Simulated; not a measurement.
# Tm3SiMg3Ga2, PBE: a self-consistent calculation at fixed positions

Program: an electronic-structure code (development build), plane waves with its own PAW datasets. The cell is a known structure type with other elements put in, then strained and with its atoms displaced. It was generated, and needn't be a real material.

## Input

Lengths are in Å, energies in eV and positions fractional. Keys for the starting density, mixing and convergence are left out.

```yaml
crystal:
  lattice:
    - [3.472668, 5.876774, -0.069473]
    - [-3.521404, 5.904912, -0.197221]
    - [0.077838, -0.093819, 4.418201]
  atoms:
    - { symbol: Tm, position: [0.596511, 0.394341, 0.519542] }
    - { symbol: Tm, position: [0.435675, 0.950326, 0.513142] }
    - { symbol: Tm, position: [0.985576, 0.563492, 0.432912] }
    - { symbol: Si, position: [0.966885, 0.014389, 0.509693] }
    - { symbol: Mg, position: [0.199211, 0.758508, 0.996312] }
    - { symbol: Mg, position: [0.792533, 0.998236, 0.932166] }
    - { symbol: Mg, position: [0.022644, 0.209452, 0.990219] }
    - { symbol: Ga, position: [0.332048, 0.370293, 0.989877] }
    - { symbol: Ga, position: [0.677672, 0.660567, 0.025249] }
kpoints:
  mp_grid: { grid: [3, 3, 4], shift: [0.5, 0.5, 0.5] }
magnetization:
  spin_polarized: false
scf:
  occupations: { method: fermi_dirac }
  lower_state_search: "off"
hamiltonian:
  pseudopotentials: { kind: paw }
  xc: pbe
basis:
  ecutwfc: 420
```

## Result

- Free energy: -52708.1906 eV per cell, -5856.4656 eV per atom (its zero depends on the PAW datasets)
- Energy extrapolated to zero smearing: -52707.6358 eV per cell
- Valence electrons: 129
- k-points at the start of the run: 18
- Spin: not polarised

Electrons near each atom are the smooth valence density's integral over a sphere (radii in Å: Tm 1.40, Si 1.40, Mg 1.40, Ga 1.40). The spheres may overlap, only waves up to 11 Å⁻¹ are summed, and the values aren't ionic charges.

| Atom | Electrons |
|---|---|
| Tm 1 | 21.01 |
| Tm 2 | 20.90 |
| Tm 3 | 21.00 |
| Si 4 | 3.56 |
| Mg 5 | 9.26 |
| Mg 6 | 9.37 |
| Mg 7 | 9.16 |
| Ga 8 | 12.18 |
| Ga 9 | 12.24 |

Long-wave Fourier components of the smooth valence density, as its integral over the cell times exp(-iG·r), in electrons:

| h k l | d, Å | Re | Im |
|---|---|---|---|
| 0 1 0 | 6.029 | -15.3 | 3.12 |
| 1 0 0 | 5.992 | -9.27 | 5.33 |
| 1 1 0 | 5.887 | -9.29 | -2.32 |
| 0 0 1 | 4.413 | -11.3 | -0.60 |
| 0 1 -1 | 3.655 | 1.42 | -9.43 |
| 1 1 -1 | 3.607 | 12.8 | -2.01 |
| 1 0 1 | 3.567 | 14.2 | -14.5 |
| 1 0 -1 | 3.539 | 16.0 | 1.96 |
| 1 -1 0 | 3.495 | -8.07 | -12.6 |
| 0 1 1 | 3.474 | 12.8 | 10.7 |
| 1 1 1 | 3.459 | 9.32 | 17.0 |
| 1 2 0 | 3.432 | 4.91 | -29.1 |
| 2 1 0 | 3.412 | -5.28 | 15.2 |
| 0 2 0 | 3.015 | 18.1 | 11.3 |

This state isn't known to be the ground state.
